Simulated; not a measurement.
# Ge4Cu2Fe4, PBEsol with spin-orbit coupling: a self-consistent calculation at fixed positions

Program: an electronic-structure code (development build), plane waves with its own PAW datasets. The cell is strained, with displaced atoms. It was generated, and needn't be a real material.

## Input

Lengths are in Å, energies in eV and positions fractional. Keys for the starting density, mixing and convergence are left out.

```yaml
crystal:
  lattice:
    - [4.994728, 0.033128, 0.03393]
    - [0.02642, 3.905275, -0.130913]
    - [0.046191, -0.223476, 6.604976]
  atoms:
    - { symbol: Ge, position: [0.242441, 0.529453, 0.823562] }
    - { symbol: Ge, position: [0.74138, 0.5046, 0.224597] }
    - { symbol: Cu, position: [0.991984, 0.032205, 0.007642] }
    - { symbol: Cu, position: [0.540996, 0.03215, 0.992905] }
    - { symbol: Fe, position: [0.238722, 0.53389, 0.142992] }
    - { symbol: Fe, position: [0.717828, 0.503077, 0.860692] }
    - { symbol: Fe, position: [0.979468, 0.504639, 0.518856] }
    - { symbol: Fe, position: [0.548731, 0.555804, 0.482305] }
    - { symbol: Ge, position: [0.230912, 0.976812, 0.375335] }
    - { symbol: Ge, position: [0.721413, 0.990461, 0.613351] }
kpoints:
  mp_grid: { grid: [4, 5, 3], shift: [0.5, 0.0, 0.5] }
magnetization:
  noncollinear: true
  spin_orbit: true
scf:
  occupations: { method: fermi_dirac }
hamiltonian:
  pseudopotentials: { kind: paw_fr }
  xc: pbesol
basis:
  ecutwfc: 420
```

## Result

- Free energy: -47987.1143 eV per cell, -4798.7114 eV per atom (its zero depends on the PAW datasets)
- Energy extrapolated to zero smearing: -47986.9779 eV per cell
- Valence electrons: 158
- k-points at the start of the run: 30
- Spin: spinor wavefunctions, with every site's spin moment under 0.01 μB

Electrons near each atom are the smooth valence density's integral over a sphere (radii in Å: Ge 1.40, Cu 1.40, Fe 1.40). The spheres may overlap, only waves up to 11 Å⁻¹ are summed, and the values aren't ionic charges.

| Atom | Electrons |
|---|---|
| Ge 1 | 13.44 |
| Ge 2 | 13.89 |
| Cu 3 | 18.95 |
| Cu 4 | 19.06 |
| Fe 5 | 16.37 |
| Fe 6 | 16.21 |
| Fe 7 | 16.44 |
| Fe 8 | 17.00 |
| Ge 9 | 13.19 |
| Ge 10 | 13.57 |

Long-wave Fourier components of the smooth valence density, as its integral over the cell times exp(-iG·r), in electrons:

| h k l | d, Å | Re | Im |
|---|---|---|---|
| 0 0 1 | 6.593 | 13.9 | -2.01 |
| 1 0 0 | 4.994 | -1.54 | 10.9 |
| 1 0 1 | 4.009 | -14.5 | -6.74 |
| 1 0 -1 | 3.954 | 13.7 | -1.82 |
| 0 1 0 | 3.898 | -19.5 | 6.07 |
| 0 1 -1 | 3.459 | 15.6 | -10.1 |
| 0 0 2 | 3.297 | 34.7 | 4.88 |
| 0 1 1 | 3.261 | 18.5 | -9.07 |
| 1 1 0 | 3.094 | 4.64 | -4.03 |
| 1 -1 0 | 3.052 | -3.84 | 2.72 |
| 1 1 -1 | 2.850 | 20.4 | 19.7 |
| 1 -1 1 | 2.837 | -13.8 | 4.71 |
| 1 0 2 | 2.770 | 7.38 | 0.35 |
| 1 1 1 | 2.754 | -7.35 | 8.51 |

A later search on this cell and these settings reached a state 6.8 meV per atom lower, so the state above isn't the ground state.
